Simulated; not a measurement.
# Ti4As3Te4, a composed functional: a self-consistent calculation at fixed positions

Program: an electronic-structure code (development build), plane waves with its own PAW datasets. The cell is a crystal's, with a point defect. It was generated, and needn't be a real material.

## Input

Lengths are in Å, energies in eV and positions fractional. Keys for the starting density, mixing and convergence are left out.

```yaml
crystal:
  lattice:
    - [3.586603, 5.217779, -0.010509]
    - [3.644297, -5.257051, -0.024295]
    - [1.824457, 2.600489, -6.445867]
  atoms:
    - { symbol: Ti, position: [0.363501, 0.268654, 0.764669] }
    - { symbol: Ti, position: [0.858181, 0.756264, 0.758608] }
    - { symbol: Ti, position: [0.136824, 0.242024, 0.218865] }
    - { symbol: Ti, position: [0.608203, 0.746195, 0.237254] }
    - { symbol: As, position: [0.622645, 0.351587, 0.005223] }
    - { symbol: As, position: [0.116807, 0.854118, 0.011849] }
    - { symbol: As, position: [0.868022, 0.109157, 0.002259] }
    - { symbol: Te, position: [0.315087, 0.001469, 0.384082] }
    - { symbol: Te, position: [0.78931, 0.489597, 0.434377] }
    - { symbol: Te, position: [0.712769, 0.001113, 0.591111] }
    - { symbol: Te, position: [0.222222, 0.524606, 0.57203] }
kpoints:
  mp_grid: { grid: [4, 3, 3], shift: [0.0, 0.0, 0.0] }
magnetization:
  spin_polarized: false
scf:
  occupations: { method: gaussian, width: 0.1048 }
  lower_state_search: "off"
hamiltonian:
  pseudopotentials: { kind: paw }
  xc: { exchange: r2scan, correlation: pbe }
basis:
  ecutwfc: 500
```

## Result

- Free energy: -52592.3089 eV per cell, -4781.1190 eV per atom (its zero depends on the PAW datasets)
- Energy extrapolated to zero smearing: -52592.2943 eV per cell
- Valence electrons: 157
- k-points at the start of the run: 19
- Spin: not polarised

Electrons near each atom are the smooth valence density's integral over a sphere (radii in Å: Ti 1.40, As 1.40, Te 1.40). The spheres may overlap, only waves up to 11 Å⁻¹ are summed, and the values aren't ionic charges.

| Atom | Electrons |
|---|---|
| Ti 1 | 10.68 |
| Ti 2 | 10.75 |
| Ti 3 | 10.78 |
| Ti 4 | 10.81 |
| As 5 | 14.14 |
| As 6 | 14.03 |
| As 7 | 14.27 |
| Te 8 | 14.20 |
| Te 9 | 14.22 |
| Te 10 | 14.18 |
| Te 11 | 14.22 |

Long-wave Fourier components of the smooth valence density, as its integral over the cell times exp(-iG·r), in electrons:

| h k l | d, Å | Re | Im |
|---|---|---|---|
| 0 0 1 | 6.440 | -2.50 | -2.70 |
| 0 1 0 | 5.981 | 10.2 | -7.51 |
| 1 0 1 | 5.392 | 5.20 | 9.04 |
| 1 0 0 | 5.366 | 4.89 | 9.40 |
| 1 -1 0 | 4.856 | 11.5 | -10.0 |
| 1 -1 1 | 4.847 | 13.0 | -9.57 |
| 0 1 1 | 4.403 | 11.5 | -13.4 |
| 0 1 -1 | 4.362 | 13.0 | -6.78 |
| 1 1 1 | 3.489 | -6.38 | 3.25 |
| 1 0 2 | 3.486 | 12.3 | 8.61 |
| 1 1 0 | 3.472 | 1.54 | 5.45 |
| 1 0 -1 | 3.465 | 13.8 | 4.20 |
| 1 -1 -1 | 3.325 | 12.8 | -13.8 |
| 1 -1 2 | 3.316 | 4.68 | -12.1 |

This state isn't known to be the ground state.
